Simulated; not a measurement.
# Pb4As4Ba2, PBE with spin-orbit coupling: a self-consistent calculation at fixed positions

Program: an electronic-structure code (development build), plane waves with its own PAW datasets. The cell is a known structure type with other elements put in, at an estimated volume. It was generated, and needn't be a real material.

## Input

Lengths are in Å, energies in eV and positions fractional. Keys for the starting density, mixing and convergence are left out.

```yaml
crystal:
  lattice:
    - [5.10882, 0.0, 0.0]
    - [0.0, 5.10882, 0.0]
    - [0.0, 0.0, 12.373563]
  atoms:
    - { symbol: Pb, position: [0.0, 0.5, 0.867] }
    - { symbol: Pb, position: [0.5, 0.0, 0.133] }
    - { symbol: As, position: [0.0, 0.0, 0.0] }
    - { symbol: As, position: [0.5, 0.5, 0.0] }
    - { symbol: As, position: [0.0, 0.5, 0.631] }
    - { symbol: As, position: [0.5, 0.0, 0.369] }
    - { symbol: Ba, position: [0.0, 0.5, 0.253] }
    - { symbol: Ba, position: [0.5, 0.0, 0.747] }
    - { symbol: Pb, position: [0.0, 0.0, 0.5] }
    - { symbol: Pb, position: [0.5, 0.5, 0.5] }
kpoints:
  mp_grid: { grid: [4, 4, 2], shift: [0.0, 0.0, 0.5] }
magnetization:
  noncollinear: true
  spin_orbit: true
scf:
  occupations: { method: fermi_dirac }
hamiltonian:
  pseudopotentials: { kind: paw_fr }
  xc: pbe
basis:
  ecutwfc: 420
```

## Result

- Free energy: -79116.5461 eV per cell, -7911.6546 eV per atom (its zero depends on the PAW datasets)
- Energy extrapolated to zero smearing: -79116.4831 eV per cell
- Valence electrons: 136
- k-points at the start of the run: 6
- Spin: spinor wavefunctions, with every site's spin moment under 0.01 μB

Electrons near each atom are the smooth valence density's integral over a sphere (radii in Å: Pb 1.40, As 1.40, Ba 1.40). The spheres may overlap, only waves up to 11 Å⁻¹ are summed, and the values aren't ionic charges.

| Atom | Electrons |
|---|---|
| Pb 1 | 12.05 |
| Pb 2 | 12.05 |
| As 3 | 13.76 |
| As 4 | 13.76 |
| As 5 | 13.88 |
| As 6 | 13.88 |
| Ba 7 | 7.30 |
| Ba 8 | 7.30 |
| Pb 9 | 12.05 |
| Pb 10 | 12.05 |

Long-wave Fourier components of the smooth valence density, as its integral over the cell times exp(-iG·r), in electrons:

| h k l | d, Å | Re | Im |
|---|---|---|---|
| 0 0 1 | 12.374 | 0.19 | 0.00 |
| 0 0 2 | 6.187 | 31.6 | 0.00 |
| 0 1 1 | 4.722 | 0.00 | -22.1 |
| 0 1 -1 | 4.722 | 0.00 | 22.1 |
| 1 0 1 | 4.722 | 0.00 | 22.1 |
| 1 0 -1 | 4.722 | 0.00 | -22.1 |
| 0 0 3 | 4.125 | 7.97 | 0.00 |
| 0 1 2 | 3.939 | 0.00 | 4.15 |
| 0 1 -2 | 3.939 | 0.00 | -4.15 |
| 1 0 2 | 3.939 | 0.00 | -4.15 |
| 1 0 -2 | 3.939 | 0.00 | 4.15 |
| 1 1 0 | 3.612 | -8.99 | 0.00 |
| 1 -1 0 | 3.612 | -8.99 | 0.00 |
| 1 1 1 | 3.468 | 8.31 | 0.00 |

This state isn't known to be the ground state.
